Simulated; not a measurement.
# SRh2, revPBE0: a self-consistent calculation at fixed positions

Program: an electronic-structure code (development build), plane waves with its own PAW datasets. The cell is a known structure type with other elements put in, then strained and with its atoms displaced. It was generated, and needn't be a real material.

## Input

Lengths are in Å, energies in eV and positions fractional. Keys for the starting density, mixing and convergence are left out.

```yaml
crystal:
  lattice:
    - [0.02549, 2.925106, 3.033521]
    - [3.116604, 0.006973, 3.052039]
    - [3.123909, 2.950928, -0.000332]
  atoms:
    - { symbol: S, position: [0.011483, 0.949306, 0.995719] }
    - { symbol: Rh, position: [0.270347, 0.246239, 0.245938], spin: 1.0 }
    - { symbol: Rh, position: [0.730529, 0.722196, 0.801738], spin: 1.0 }
kpoints:
  mp_grid: { grid: [5, 5, 5], shift: [0, 0, 0] }
magnetization:
  spin_polarized: true
scf:
  occupations: { method: gaussian, width: 0.2352 }
hamiltonian:
  pseudopotentials: { kind: paw }
  xc: revpbe0
basis:
  ecutwfc: 420
```

## Result

- Free energy: -13720.0720 eV per cell, -4573.3573 eV per atom (its zero depends on the PAW datasets)
- Energy extrapolated to zero smearing: -13720.0689 eV per cell
- Valence electrons: 40
- k-points at the start of the run: 63
- Spin: collinear
- Total spin moment of the cell: about 0.4 μB

Electrons near each atom are the smooth valence density's integral over a sphere (radii in Å: S 1.32, Rh 1.40). The spheres may overlap, only waves up to 11 Å⁻¹ are summed, and the values aren't ionic charges. The spin moments are the program's own, from other spheres that don't overlap.

| Atom | Electrons | Spin moment, μB |
|---|---|---|
| S 1 | 5.29 | 0.00 |
| Rh 2 | 16.03 | 0.19 |
| Rh 3 | 16.04 | 0.21 |

Long-wave Fourier components of the smooth valence density, as its integral over the cell times exp(-iG·r), in electrons:

| h k l | d, Å | Re | Im |
|---|---|---|---|
| 0 0 1 | 3.507 | 7.30 | -0.56 |
| 1 1 1 | 3.506 | 3.61 | 0.78 |
| 0 1 0 | 3.495 | 1.13 | 0.78 |
| 1 0 0 | 3.467 | 0.07 | -0.21 |
| 0 1 1 | 3.107 | -19.4 | 2.06 |
| 1 1 0 | 3.043 | -18.6 | -1.39 |
| 1 0 1 | 2.934 | -18.3 | 3.07 |
| 1 2 1 | 2.181 | 16.0 | 1.27 |
| 1 0 -1 | 2.168 | 15.3 | 2.01 |
| 1 1 2 | 2.145 | 15.3 | -2.68 |
| 1 -1 0 | 2.122 | 15.5 | -1.84 |
| 0 1 -1 | 2.119 | 14.6 | 3.74 |
| 2 1 1 | 2.106 | 15.3 | -0.62 |
| 1 2 2 | 1.868 | 1.23 | 0.23 |

This state isn't known to be the ground state.
